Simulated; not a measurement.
# Hg4Si4Cd8, LDA: a self-consistent calculation at fixed positions

Program: an electronic-structure code (development build), plane waves with its own PAW datasets. The cell is a known structure type with other elements put in, at an estimated volume. It was generated, and needn't be a real material.

## Input

Lengths are in Å, energies in eV and positions fractional. Keys for the starting density, mixing and convergence are left out.

```yaml
crystal:
  lattice:
    - [4.080279, 0.0, 0.0]
    - [0.0, 13.932682, 0.0]
    - [0.0, 0.0, 7.106314]
  atoms:
    - { symbol: Hg, position: [0.5, 0.14228, 0.96341] }
    - { symbol: Hg, position: [0.5, 0.85772, 0.46341] }
    - { symbol: Hg, position: [0.5, 0.3504, 0.63213] }
    - { symbol: Hg, position: [0.5, 0.6496, 0.13213] }
    - { symbol: Si, position: [0.0, 0.10168, 0.4692] }
    - { symbol: Si, position: [0.0, 0.89832, 0.9692] }
    - { symbol: Si, position: [0.0, 0.39172, 0.1472] }
    - { symbol: Si, position: [0.0, 0.60828, 0.6472] }
    - { symbol: Cd, position: [0.5, 0.47032, 0.8572] }
    - { symbol: Cd, position: [0.5, 0.52968, 0.3572] }
    - { symbol: Cd, position: [0.0, 0.2247, 0.8509] }
    - { symbol: Cd, position: [0.0, 0.7753, 0.3509] }
    - { symbol: Cd, position: [0.5, 0.26083, 0.3586] }
    - { symbol: Cd, position: [0.5, 0.73917, 0.8586] }
    - { symbol: Cd, position: [0.5, 0.01657, 0.1926] }
    - { symbol: Cd, position: [0.5, 0.98343, 0.6926] }
kpoints:
  mp_grid: { grid: [5, 2, 3], shift: [0.0, 0.5, 0.5] }
magnetization:
  spin_polarized: false
scf:
  occupations: { method: fermi_dirac }
  lower_state_search: "off"
hamiltonian:
  pseudopotentials: { kind: paw }
  xc: lda
basis:
  ecutwfc: 420
```

## Result

- Free energy: -121454.0633 eV per cell, -7590.8790 eV per atom (its zero depends on the PAW datasets)
- Energy extrapolated to zero smearing: -121453.9290 eV per cell
- Valence electrons: 256
- k-points at the start of the run: 6
- Spin: not polarised

Electrons near each atom are the smooth valence density's integral over a sphere (radii in Å: Hg 1.40, Si 1.40, Cd 1.40). The spheres may overlap, only waves up to 11 Å⁻¹ are summed, and the values aren't ionic charges.

| Atom | Electrons |
|---|---|
| Hg 1 | 18.90 |
| Hg 2 | 18.90 |
| Hg 3 | 18.93 |
| Hg 4 | 18.93 |
| Si 5 | 2.75 |
| Si 6 | 2.75 |
| Si 7 | 2.73 |
| Si 8 | 2.73 |
| Cd 9 | 18.89 |
| Cd 10 | 18.89 |
| Cd 11 | 18.92 |
| Cd 12 | 18.92 |
| Cd 13 | 18.89 |
| Cd 14 | 18.89 |
| Cd 15 | 18.86 |
| Cd 16 | 18.86 |

Long-wave Fourier components of the smooth valence density, as its integral over the cell times exp(-iG·r), in electrons:

| h k l | d, Å | Re | Im |
|---|---|---|---|
| 0 1 0 | 13.933 | 5.61 | 0.00 |
| 0 2 0 | 6.966 | -16.9 | 0.00 |
| 0 1 1 | 6.330 | 26.3 | -10.3 |
| 0 1 -1 | 6.330 | -26.3 | -10.3 |
| 0 2 1 | 4.975 | -17.1 | -49.3 |
| 0 2 -1 | 4.975 | 17.1 | -49.3 |
| 0 3 0 | 4.644 | -2.82 | 0.00 |
| 1 0 0 | 4.080 | -117 | 0.00 |
| 1 1 0 | 3.916 | 5.70 | 0.00 |
| 1 -1 0 | 3.916 | 5.70 | 0.00 |
| 0 3 1 | 3.888 | 12.1 | -21.6 |
| 0 3 -1 | 3.888 | -12.1 | -21.6 |
| 0 0 2 | 3.553 | -19.0 | 49.4 |
| 1 2 0 | 3.521 | -39.1 | 0.00 |

This state isn't known to be the ground state.
